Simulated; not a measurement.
# As2Zn2Ca, r2SCAN: a self-consistent calculation at fixed positions

Program: an electronic-structure code (development build), plane waves with its own PAW datasets. The cell is a crystal's, with a point defect. It was generated, and needn't be a real material.

## Input

Lengths are in Å, energies in eV and positions fractional. Keys for the starting density, mixing and convergence are left out.

```yaml
crystal:
  lattice:
    - [4.243973, 0.03762, -0.052284]
    - [-2.089407, 3.526471, 0.048603]
    - [-0.088061, 0.043683, 6.826499]
  atoms:
    - { symbol: As, position: [0.330356, 0.643852, 0.260166] }
    - { symbol: As, position: [0.675954, 0.361171, 0.743792] }
    - { symbol: Zn, position: [0.996091, 0.993242, 0.999458] }
    - { symbol: Ca, position: [0.344336, 0.683563, 0.626752] }
    - { symbol: Zn, position: [0.691307, 0.370853, 0.380397] }
kpoints:
  mp_grid: { grid: [5, 5, 3], shift: [0.0, 0.5, 0.0] }
magnetization:
  spin_polarized: false
scf:
  occupations: { method: cold, width: 0.05 }
  lower_state_search: "off"
hamiltonian:
  pseudopotentials: { kind: paw }
  xc: r2scan
basis:
  ecutwfc: 500
```

## Result

- Free energy: -18202.6810 eV per cell, -3640.5362 eV per atom (its zero depends on the PAW datasets)
- Energy extrapolated to zero smearing: -18202.6810 eV per cell
- Valence electrons: 64
- k-points at the start of the run: 38
- Spin: not polarised

Electrons near each atom are the smooth valence density's integral over a sphere (radii in Å: As 1.40, Zn 1.40, Ca 1.40). The spheres may overlap, only waves up to 11 Å⁻¹ are summed, and the values aren't ionic charges.

| Atom | Electrons |
|---|---|
| As 1 | 14.23 |
| As 2 | 14.40 |
| Zn 3 | 10.77 |
| Ca 4 | 8.97 |
| Zn 5 | 11.41 |

Long-wave Fourier components of the smooth valence density, as the integral over the cell of the density times exp(-iG·r), in electrons:

| h k l | d, Å | Re | Im |
|---|---|---|---|
| 0 0 1 | 6.824 | -4.54 | -1.22 |
| 1 0 0 | 3.670 | -8.45 | 3.64 |
| 1 -1 0 | 3.611 | -7.13 | -2.95 |
| 0 1 0 | 3.545 | -14.0 | -0.19 |
| 0 0 2 | 3.412 | -12.4 | 3.35 |
| 1 0 -1 | 3.253 | 23.6 | -2.21 |
| 1 -1 -1 | 3.230 | 3.63 | 1.60 |
| 1 0 1 | 3.212 | 4.23 | -1.89 |
| 0 1 1 | 3.163 | 23.5 | 3.08 |
| 1 -1 1 | 3.155 | 24.3 | 2.09 |
| 0 1 -1 | 3.129 | 7.25 | -1.13 |
| 1 0 -2 | 2.518 | 25.0 | 0.69 |
| 1 -1 -2 | 2.516 | 5.08 | 0.13 |
| 1 0 2 | 2.480 | 6.15 | 0.32 |

This state isn't known to be the ground state.
